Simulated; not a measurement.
# Se4I4As4, a composed functional: a self-consistent calculation at fixed positions

Program: an electronic-structure code (development build), plane waves with its own PAW datasets. The cell is strained, with displaced atoms. It was generated, and needn't be a real material.

## Input

Lengths are in Å, energies in eV and positions fractional. Keys for the starting density, mixing and convergence are left out.

```yaml
crystal:
  lattice:
    - [9.154952, -0.046719, -0.084428]
    - [-0.022141, 4.309219, 0.057776]
    - [-0.776478, 0.137999, 9.890921]
  atoms:
    - { symbol: Se, position: [0.123714, 0.103201, 0.180386] }
    - { symbol: Se, position: [0.387052, 0.579321, 0.314317] }
    - { symbol: Se, position: [0.932983, 0.938357, 0.823163] }
    - { symbol: Se, position: [0.567621, 0.452505, 0.678879] }
    - { symbol: I, position: [0.260638, 0.436498, 0.914697] }
    - { symbol: I, position: [0.214881, 0.882373, 0.595262] }
    - { symbol: I, position: [0.739388, 0.536525, 0.075328] }
    - { symbol: I, position: [0.764872, 0.985306, 0.43698] }
    - { symbol: As, position: [0.376192, 0.15296, 0.130254] }
    - { symbol: As, position: [0.149387, 0.657749, 0.39467] }
    - { symbol: As, position: [0.642195, 0.872658, 0.838065] }
    - { symbol: As, position: [0.847396, 0.292268, 0.619753] }
kpoints:
  mp_grid: { grid: [2, 4, 2], shift: [0.5, 0.5, 0.5] }
magnetization:
  spin_polarized: false
scf:
  occupations: { method: fermi_dirac, width: 0.0114 }
  lower_state_search: "off"
hamiltonian:
  pseudopotentials: { kind: paw }
  xc: { exchange: pbe, correlation: pbe }
basis:
  ecutwfc: 420
```

## Result

- Free energy: -71351.2871 eV per cell, -5945.9406 eV per atom (its zero depends on the PAW datasets)
- Energy extrapolated to zero smearing: -71351.2871 eV per cell
- Valence electrons: 192
- k-points at the start of the run: 8
- Spin: not polarised

Electrons near each atom are the smooth valence density's integral over a sphere (radii in Å: Se 1.40, I 1.40, As 1.40). The spheres may overlap, only waves up to 11 Å⁻¹ are summed, and the values aren't ionic charges.

| Atom | Electrons |
|---|---|
| Se 1 | 14.86 |
| Se 2 | 14.93 |
| Se 3 | 14.78 |
| Se 4 | 14.84 |
| I 5 | 15.08 |
| I 6 | 15.24 |
| I 7 | 15.04 |
| I 8 | 15.17 |
| As 9 | 13.82 |
| As 10 | 14.10 |
| As 11 | 13.67 |
| As 12 | 13.92 |

Long-wave Fourier components of the smooth valence density, as its integral over the cell times exp(-iG·r), in electrons:

| h k l | d, Å | Re | Im |
|---|---|---|---|
| 0 0 1 | 9.881 | -3.65 | 5.94 |
| 1 0 0 | 9.120 | -0.24 | -6.45 |
| 1 0 -1 | 7.014 | 22.3 | -4.37 |
| 1 0 1 | 6.428 | -38.5 | 0.02 |
| 0 0 2 | 4.940 | -8.22 | -4.16 |
| 2 0 0 | 4.560 | -41.5 | -3.28 |
| 1 0 -2 | 4.512 | 5.69 | 1.36 |
| 0 1 0 | 4.308 | 1.73 | 4.47 |
| 2 0 -1 | 4.285 | -3.38 | -5.25 |
| 1 0 2 | 4.193 | 10.5 | 9.88 |
| 2 0 1 | 4.009 | 8.89 | 11.0 |
| 0 1 1 | 3.988 | -7.48 | -8.54 |
| 0 1 -1 | 3.911 | -1.10 | -17.4 |
| 1 -1 0 | 3.907 | 25.0 | 6.13 |

This state isn't known to be the ground state.
